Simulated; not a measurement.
# La3Mg3Tl3, r2SCAN: a self-consistent calculation at fixed positions

Program: an electronic-structure code (development build), plane waves with its own PAW datasets. The cell is a known structure type with other elements put in, at an estimated volume, with no exact symmetry. It was generated, and needn't be a real material.

## Input

Lengths are in Å, energies in eV and positions fractional. Keys for the starting density, mixing and convergence are left out.

```yaml
crystal:
  lattice:
    - [7.90013073, -0.00813725, -0.023624]
    - [-3.95711283, 6.84010509, 0.04517624]
    - [-0.01444837, 0.02356209, 4.78746422]
  atoms:
    - { symbol: La, position: [0.421898, 0.998772, 0.991247] }
    - { symbol: La, position: [0.579172, 0.573611, 0.004732] }
    - { symbol: La, position: [0.99752, 0.418884, 0.995149] }
    - { symbol: Mg, position: [0.761031, 0.002112, 0.500741] }
    - { symbol: Mg, position: [0.24003, 0.244827, 0.495564] }
    - { symbol: Mg, position: [0.003729, 0.756792, 0.500065] }
    - { symbol: Tl, position: [0.004969, 0.002782, 0.003794] }
    - { symbol: Tl, position: [0.665664, 0.334763, 0.516516] }
    - { symbol: Tl, position: [0.330976, 0.675425, 0.505718] }
kpoints:
  mp_grid: { grid: [3, 3, 4], shift: [0.5, 0.0, 0.5] }
magnetization:
  spin_polarized: false
scf:
  occupations: { method: fermi_dirac, width: 0.0409 }
  lower_state_search: "off"
hamiltonian:
  pseudopotentials: { kind: paw }
  xc: r2scan
basis:
  ecutwfc: 500
```

## Result

- Free energy: -58953.3385 eV per cell, -6550.3709 eV per atom (its zero depends on the PAW datasets)
- Energy extrapolated to zero smearing: -58953.3382 eV per cell
- Valence electrons: 102
- k-points at the start of the run: 18
- Spin: not polarised

Electrons near each atom are the smooth valence density's integral over a sphere (radii in Å: La 1.40, Mg 1.40, Tl 1.40). The spheres may overlap, only waves up to 11 Å⁻¹ are summed, and the values aren't ionic charges.

| Atom | Electrons |
|---|---|
| La 1 | 8.15 |
| La 2 | 8.13 |
| La 3 | 8.14 |
| Mg 4 | 8.84 |
| Mg 5 | 8.85 |
| Mg 6 | 8.86 |
| Tl 7 | 11.46 |
| Tl 8 | 11.50 |
| Tl 9 | 11.49 |

Long-wave Fourier components of the smooth valence density, as its integral over the cell times exp(-iG·r), in electrons:

| h k l | d, Å | Re | Im |
|---|---|---|---|
| 1 -1 0 | 6.846 | 2.50 | -0.62 |
| 0 1 0 | 6.836 | 3.50 | -0.27 |
| 1 0 0 | 6.834 | 3.69 | -0.51 |
| 0 0 1 | 4.787 | -14.3 | 1.37 |
| 1 -2 0 | 3.951 | 12.0 | 6.74 |
| 2 -1 0 | 3.950 | 12.8 | -3.84 |
| 1 1 0 | 3.944 | 13.4 | 3.79 |
| 1 -1 -1 | 3.942 | 4.69 | 1.54 |
| 0 1 1 | 3.939 | 4.92 | -1.03 |
| 1 0 -1 | 3.921 | 4.89 | 0.96 |
| 1 0 1 | 3.920 | 3.78 | -0.63 |
| 1 -1 1 | 3.905 | 5.77 | -1.80 |
| 0 1 -1 | 3.903 | 3.99 | -0.07 |
| 2 -2 0 | 3.423 | 3.43 | -0.22 |

This state isn't known to be the ground state.
